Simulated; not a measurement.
# Cs2Pb2Cl6, r2SCAN: a self-consistent calculation at fixed positions

Program: an electronic-structure code (development build), plane waves with its own PAW datasets. The cell is a slab in vacuum. It was generated, and needn't be a real material.

## Input

Lengths are in Å, energies in eV and positions fractional. Keys for the starting density, mixing and convergence are left out.

```yaml
crystal:
  lattice:
    - [5.452925, 0.0, 0.0]
    - [-0.201579, -7.623966, 0.0]
    - [0.0, 0.0, 17.671372]
  atoms:
    - { symbol: Cs, position: [0.988211, 0.647106, 0.177289] }
    - { symbol: Cs, position: [0.012746, 0.16816, 0.40073] }
    - { symbol: Pb, position: [0.482588, 0.17015, 0.160152] }
    - { symbol: Pb, position: [0.454083, 0.622677, 0.3936] }
    - { symbol: Cl, position: [0.015887, 0.126617, 0.164245] }
    - { symbol: Cl, position: [0.936255, 0.66331, 0.396769] }
    - { symbol: Cl, position: [0.479341, 0.379511, 0.054985] }
    - { symbol: Cl, position: [0.455949, 0.878302, 0.288918] }
    - { symbol: Cl, position: [0.503824, 0.867134, 0.062218] }
    - { symbol: Cl, position: [0.437909, 0.407422, 0.287362] }
kpoints:
  mp_grid: { grid: [4, 3, 1], shift: [0.0, 0.0, 0.0] }
magnetization:
  spin_polarized: false
scf:
  occupations: { method: fermi_dirac }
  lower_state_search: "off"
hamiltonian:
  pseudopotentials: { kind: paw }
  xc: r2scan
basis:
  ecutwfc: 500
```

## Result

- Free energy: -41729.1857 eV per cell, -4172.9186 eV per atom (its zero depends on the PAW datasets)
- Energy extrapolated to zero smearing: -41729.1831 eV per cell
- Valence electrons: 88
- k-points at the start of the run: 7
- Spin: not polarised

Electrons near each atom are the smooth valence density's integral over a sphere (radii in Å: Cs 1.40, Pb 1.40, Cl 1.28). The spheres may overlap, only waves up to 11 Å⁻¹ are summed, and the values aren't ionic charges.

| Atom | Electrons |
|---|---|
| Cs 1 | 6.66 |
| Cs 2 | 6.66 |
| Pb 3 | 11.95 |
| Pb 4 | 11.94 |
| Cl 5 | 6.25 |
| Cl 6 | 6.25 |
| Cl 7 | 6.22 |
| Cl 8 | 6.18 |
| Cl 9 | 6.15 |
| Cl 10 | 6.25 |

Long-wave Fourier components of the smooth valence density, as its integral over the cell times exp(-iG·r), in electrons:

| h k l | d, Å | Re | Im |
|---|---|---|---|
| 0 0 1 | 17.671 | 1.57 | -61.2 |
| 0 0 2 | 8.836 | -7.96 | -0.17 |
| 0 1 0 | 7.624 | -3.56 | -0.32 |
| 0 1 1 | 7.000 | 8.34 | -10.5 |
| 0 1 -1 | 7.000 | 11.6 | -12.5 |
| 0 0 3 | 5.891 | -1.34 | -24.1 |
| 0 1 2 | 5.772 | -19.6 | -9.72 |
| 0 1 -2 | 5.772 | 12.3 | 17.8 |
| 1 0 0 | 5.451 | -20.8 | -7.09 |
| 1 0 1 | 5.209 | -14.9 | 13.9 |
| 1 0 -1 | 5.209 | -3.40 | -12.6 |
| 0 1 3 | 4.661 | -5.27 | 16.9 |
| 0 1 -3 | 4.661 | -13.8 | 7.06 |
| 1 0 2 | 4.639 | 1.71 | 5.95 |

This state isn't known to be the ground state.
